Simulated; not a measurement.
# F6NaMnK2, a composed functional: a self-consistent calculation at fixed positions

Program: an electronic-structure code (development build), plane waves with its own PAW datasets. The cell is a known structure type with other elements put in, then strained and with its atoms displaced. It was generated, and needn't be a real material.

## Input

Lengths are in Å, energies in eV and positions fractional. Keys for the starting density, mixing and convergence are left out.

```yaml
crystal:
  lattice:
    - [-0.124358, 4.339109, 4.120435]
    - [4.220469, -0.142221, 4.138298]
    - [4.259744, 4.396248, -0.181497]
  atoms:
    - { symbol: F, position: [0.789453, 0.20917, 0.218331] }
    - { symbol: F, position: [0.214044, 0.784598, 0.214238] }
    - { symbol: F, position: [0.214609, 0.788055, 0.791283] }
    - { symbol: F, position: [0.789706, 0.214405, 0.782651] }
    - { symbol: F, position: [0.220099, 0.222073, 0.780197] }
    - { symbol: F, position: [0.791165, 0.785589, 0.212816] }
    - { symbol: Na, position: [0.505229, 0.497939, 0.50063] }
    - { symbol: Mn, position: [0.994833, 0.993587, 0.0086] }
    - { symbol: K, position: [0.244098, 0.251952, 0.24941] }
    - { symbol: K, position: [0.746349, 0.752959, 0.751872] }
kpoints:
  mp_grid: { grid: [4, 4, 4], shift: [0.5, 0.5, 0.5] }
magnetization:
  spin_polarized: false
scf:
  occupations: { method: fermi_dirac, width: 0.0846 }
  lower_state_search: "off"
hamiltonian:
  pseudopotentials: { kind: paw }
  xc: { exchange: { rpbe: 0.8, slater: 0.2 }, correlation: pbe }
basis:
  ecutwfc: 420
```

## Result

- Free energy: -13265.0491 eV per cell, -1326.5049 eV per atom (its zero depends on the PAW datasets)
- Energy extrapolated to zero smearing: -13264.8913 eV per cell
- Valence electrons: 84
- k-points at the start of the run: 32
- Spin: not polarised

Electrons near each atom are the smooth valence density's integral over a sphere (radii in Å: F 0.96, Na 1.40, Mn 1.40, K 1.40). The spheres may overlap, only waves up to 11 Å⁻¹ are summed, and the values aren't ionic charges.

| Atom | Electrons |
|---|---|
| F 1 | 6.74 |
| F 2 | 6.72 |
| F 3 | 6.74 |
| F 4 | 6.71 |
| F 5 | 6.71 |
| F 6 | 6.78 |
| Na 7 | 8.21 |
| Mn 8 | 16.32 |
| K 9 | 7.79 |
| K 10 | 7.79 |

Long-wave Fourier components of the smooth valence density, as its integral over the cell times exp(-iG·r), in electrons:

| h k l | d, Å | Re | Im |
|---|---|---|---|
| 0 0 1 | 5.094 | 13.6 | -0.60 |
| 0 1 0 | 5.025 | 13.6 | 0.32 |
| 1 0 0 | 5.004 | 14.1 | 0.44 |
| 1 1 1 | 4.812 | 13.4 | 0.16 |
| 1 0 1 | 4.434 | 20.6 | -1.58 |
| 0 1 1 | 4.299 | 20.7 | 0.53 |
| 1 1 0 | 4.214 | 20.3 | 1.06 |
| 0 1 -1 | 3.129 | 18.3 | 1.97 |
| 1 -1 0 | 3.119 | 18.8 | 0.32 |
| 1 0 -1 | 3.070 | 18.4 | 1.23 |
| 1 1 2 | 3.055 | 18.4 | -0.13 |
| 2 1 1 | 2.986 | 18.1 | 0.88 |
| 1 2 1 | 2.953 | 18.0 | 1.40 |
| 1 -1 1 | 2.695 | 1.38 | -0.35 |

This state isn't known to be the ground state.
